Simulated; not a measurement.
# CuO6TeBa2, a composed functional: a self-consistent calculation at fixed positions

Program: an electronic-structure code (development build), plane waves with its own PAW datasets. The cell is a slab in vacuum. It was generated, and needn't be a real material.

## Input

Lengths are in Å, energies in eV and positions fractional. Keys for the starting density, mixing and convergence are left out.

```yaml
crystal:
  lattice:
    - [5.524972, 0.0, 0.0]
    - [2.854313, -5.117416, 0.0]
    - [0.0, 0.0, 12.437008]
  atoms:
    - { symbol: Cu, position: [0.825997, 0.742289, 0.224097] }
    - { symbol: O, position: [0.022687, 0.877389, 0.315332] }
    - { symbol: O, position: [0.158256, 0.596705, 0.130887] }
    - { symbol: O, position: [0.693134, 0.568704, 0.122548] }
    - { symbol: O, position: [0.526519, 0.867327, 0.33707] }
    - { symbol: Te, position: [0.462707, 0.466958, 0.0377] }
    - { symbol: O, position: [0.067449, 0.314552, 0.343065] }
    - { symbol: O, position: [0.620107, 0.138226, 0.110268] }
    - { symbol: Ba, position: [0.524233, 0.348897, 0.322041] }
    - { symbol: Ba, position: [0.146334, 0.083008, 0.133925] }
kpoints:
  mp_grid: { grid: [4, 4, 1], shift: [0.0, 0.5, 0.0] }
magnetization:
  spin_polarized: false
scf:
  occupations: { method: fermi_dirac }
  lower_state_search: "off"
hamiltonian:
  pseudopotentials: { kind: paw }
  xc: { exchange: rpw86, correlation: lda }
basis:
  ecutwfc: 420
```

## Result

- Free energy: -29399.2697 eV per cell, -2939.9270 eV per atom (its zero depends on the PAW datasets)
- Energy extrapolated to zero smearing: -29399.1932 eV per cell
- Valence electrons: 91
- k-points at the start of the run: 8
- Spin: not polarised

Electrons near each atom are the smooth valence density's integral over a sphere (radii in Å: Cu 1.40, O 0.95, Te 1.40, Ba 1.40). The spheres may overlap, only waves up to 11 Å⁻¹ are summed, and the values aren't ionic charges.

| Atom | Electrons |
|---|---|
| Cu 1 | 18.75 |
| O 2 | 5.45 |
| O 3 | 5.78 |
| O 4 | 5.72 |
| O 5 | 5.39 |
| Te 6 | 14.66 |
| O 7 | 5.37 |
| O 8 | 5.72 |
| Ba 9 | 7.35 |
| Ba 10 | 7.38 |

Long-wave Fourier components of the smooth valence density, as its integral over the cell times exp(-iG·r), in electrons:

| h k l | d, Å | Re | Im |
|---|---|---|---|
| 0 0 1 | 12.437 | 23.8 | -65.1 |
| 0 0 2 | 6.218 | -17.9 | -15.8 |
| 0 1 0 | 5.117 | -11.8 | 10.0 |
| 1 1 0 | 4.898 | -2.81 | 12.2 |
| 1 0 0 | 4.825 | -4.49 | 10.3 |
| 0 1 1 | 4.732 | 0.10 | 2.44 |
| 0 1 -1 | 4.732 | -26.0 | -2.25 |
| 1 1 1 | 4.557 | 17.7 | 17.9 |
| 1 1 -1 | 4.557 | 1.54 | -3.96 |
| 1 0 1 | 4.498 | 2.08 | -4.30 |
| 1 0 -1 | 4.498 | -21.7 | 5.78 |
| 0 0 3 | 4.146 | 7.25 | -6.76 |
| 0 1 2 | 3.951 | -5.85 | -9.43 |
| 0 1 -2 | 3.951 | -14.5 | -25.2 |

This state isn't known to be the ground state.
